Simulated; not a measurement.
# Co5Dy, PBE: a self-consistent calculation at fixed positions

Program: an electronic-structure code (development build), plane waves with its own PAW datasets. The cell is a known structure type with other elements put in, then strained and with its atoms displaced. It was generated, and needn't be a real material.

## Input

Lengths are in Å, energies in eV and positions fractional. Keys for the starting density, mixing and convergence are left out.

```yaml
crystal:
  lattice:
    - [2.285553, 4.194544, -0.076497]
    - [-2.341223, 4.226685, -0.039246]
    - [-0.031055, -0.05571, 4.03176]
  atoms:
    - { symbol: Co, position: [0.52938, 0.442246, 0.44709] }
    - { symbol: Co, position: [0.495619, 0.982937, 0.494473] }
    - { symbol: Co, position: [0.001923, 0.524075, 0.511245] }
    - { symbol: Dy, position: [0.01893, 0.970249, 0.001316] }
    - { symbol: Co, position: [0.340542, 0.303793, 0.975979] }
    - { symbol: Co, position: [0.608042, 0.706945, 0.001862] }
kpoints:
  mp_grid: { grid: [5, 5, 5], shift: [0.0, 0.5, 0.0] }
magnetization:
  spin_polarized: false
scf:
  occupations: { method: fermi_dirac }
  lower_state_search: "off"
hamiltonian:
  pseudopotentials: { kind: paw }
  xc: pbe
basis:
  ecutwfc: 420
```

## Result

- Free energy: -36231.7047 eV per cell, -6038.6175 eV per atom (its zero depends on the PAW datasets)
- Energy extrapolated to zero smearing: -36231.1904 eV per cell
- Valence electrons: 105
- k-points at the start of the run: 63
- Spin: not polarised

Electrons near each atom are the smooth valence density's integral over a sphere (radii in Å: Co 1.39, Dy 1.40). The spheres may overlap, only waves up to 11 Å⁻¹ are summed, and the values aren't ionic charges.

| Atom | Electrons |
|---|---|
| Co 1 | 16.99 |
| Co 2 | 17.21 |
| Co 3 | 17.00 |
| Dy 4 | 18.14 |
| Co 5 | 17.08 |
| Co 6 | 17.08 |

Long-wave Fourier components of the smooth valence density, as its integral over the cell times exp(-iG·r), in electrons:

| h k l | d, Å | Re | Im |
|---|---|---|---|
| 1 1 0 | 4.209 | -13.6 | 2.14 |
| 0 1 0 | 4.078 | -6.90 | 1.73 |
| 1 0 0 | 4.031 | -17.8 | -2.82 |
| 0 0 1 | 4.030 | 1.57 | -2.30 |
| 1 1 -1 | 2.952 | 14.0 | 2.33 |
| 1 0 -1 | 2.890 | 5.10 | -9.95 |
| 1 1 1 | 2.872 | 11.6 | -8.90 |
| 0 1 1 | 2.868 | 15.9 | 5.43 |
| 0 1 -1 | 2.866 | 15.1 | 1.82 |
| 1 0 1 | 2.812 | 9.65 | -1.34 |
| 1 2 0 | 2.414 | 21.9 | -7.08 |
| 2 1 0 | 2.385 | 20.0 | 9.29 |
| 1 -1 0 | 2.313 | 16.6 | -5.40 |
| 2 2 0 | 2.105 | 28.1 | 1.79 |

This state isn't known to be the ground state.
